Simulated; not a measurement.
# Ge2Li6, PBE: a self-consistent calculation at fixed positions

Program: an electronic-structure code (development build), plane waves with its own PAW datasets. The cell is a known structure type with other elements put in, at an estimated volume. It was generated, and needn't be a real material.

## Input

Lengths are in Å, energies in eV and positions fractional. Keys for the starting density, mixing and convergence are left out.

```yaml
crystal:
  lattice:
    - [4.444637, 0.0, 0.0]
    - [-2.222319, 3.849173, 0.0]
    - [0.0, 0.0, 7.85588]
  atoms:
    - { symbol: Ge, position: [0.3333, 0.6667, 0.25] }
    - { symbol: Ge, position: [0.6666, 0.3333, 0.75] }
    - { symbol: Li, position: [0.0, 0.0, 0.25] }
    - { symbol: Li, position: [0.0, 0.0, 0.75] }
    - { symbol: Li, position: [0.3333, 0.6667, 0.583] }
    - { symbol: Li, position: [0.6666, 0.3333, 0.083] }
    - { symbol: Li, position: [0.3333, 0.6667, 0.917] }
    - { symbol: Li, position: [0.6667, 0.3334, 0.417] }
kpoints:
  mp_grid: { grid: [5, 5, 3], shift: [0.0, 0.0, 0.0] }
magnetization:
  spin_polarized: false
scf:
  occupations: { method: fermi_dirac }
  lower_state_search: "off"
hamiltonian:
  pseudopotentials: { kind: paw }
  xc: pbe
basis:
  ecutwfc: 420
```

## Result

- Free energy: -9820.3068 eV per cell, -1227.5383 eV per atom (its zero depends on the PAW datasets)
- Energy extrapolated to zero smearing: -9820.2321 eV per cell
- Valence electrons: 46
- k-points at the start of the run: 38
- Spin: not polarised

Electrons near each atom are the smooth valence density's integral over a sphere (radii in Å: Ge 1.40, Li 1.40). The spheres may overlap, only waves up to 11 Å⁻¹ are summed, and the values aren't ionic charges.

| Atom | Electrons |
|---|---|
| Ge 1 | 12.89 |
| Ge 2 | 12.89 |
| Li 3 | 2.83 |
| Li 4 | 2.83 |
| Li 5 | 2.68 |
| Li 6 | 2.68 |
| Li 7 | 2.68 |
| Li 8 | 2.68 |

Long-wave Fourier components of the smooth valence density, as its integral over the cell times exp(-iG·r), in electrons:

| h k l | d, Å | Re | Im |
|---|---|---|---|
| 0 0 2 | 3.928 | -22.2 | 0.00 |
| 0 1 0 | 3.849 | -11.1 | 0.00 |
| 1 -1 0 | 3.849 | -11.1 | 0.00 |
| 1 0 0 | 3.849 | -11.1 | 0.00 |
| 0 1 1 | 3.457 | 14.7 | 0.00 |
| 0 1 -1 | 3.457 | -14.7 | 0.00 |
| 1 -1 1 | 3.457 | 14.7 | 0.00 |
| 1 -1 -1 | 3.457 | -14.7 | 0.00 |
| 1 0 1 | 3.457 | -14.7 | -0.01 |
| 1 0 -1 | 3.457 | 14.7 | 0.00 |
| 0 1 2 | 2.749 | 3.83 | 0.00 |
| 0 1 -2 | 2.749 | 3.83 | 0.00 |
| 1 -1 2 | 2.749 | 3.84 | 0.00 |
| 1 -1 -2 | 2.749 | 3.84 | 0.00 |

This state isn't known to be the ground state.
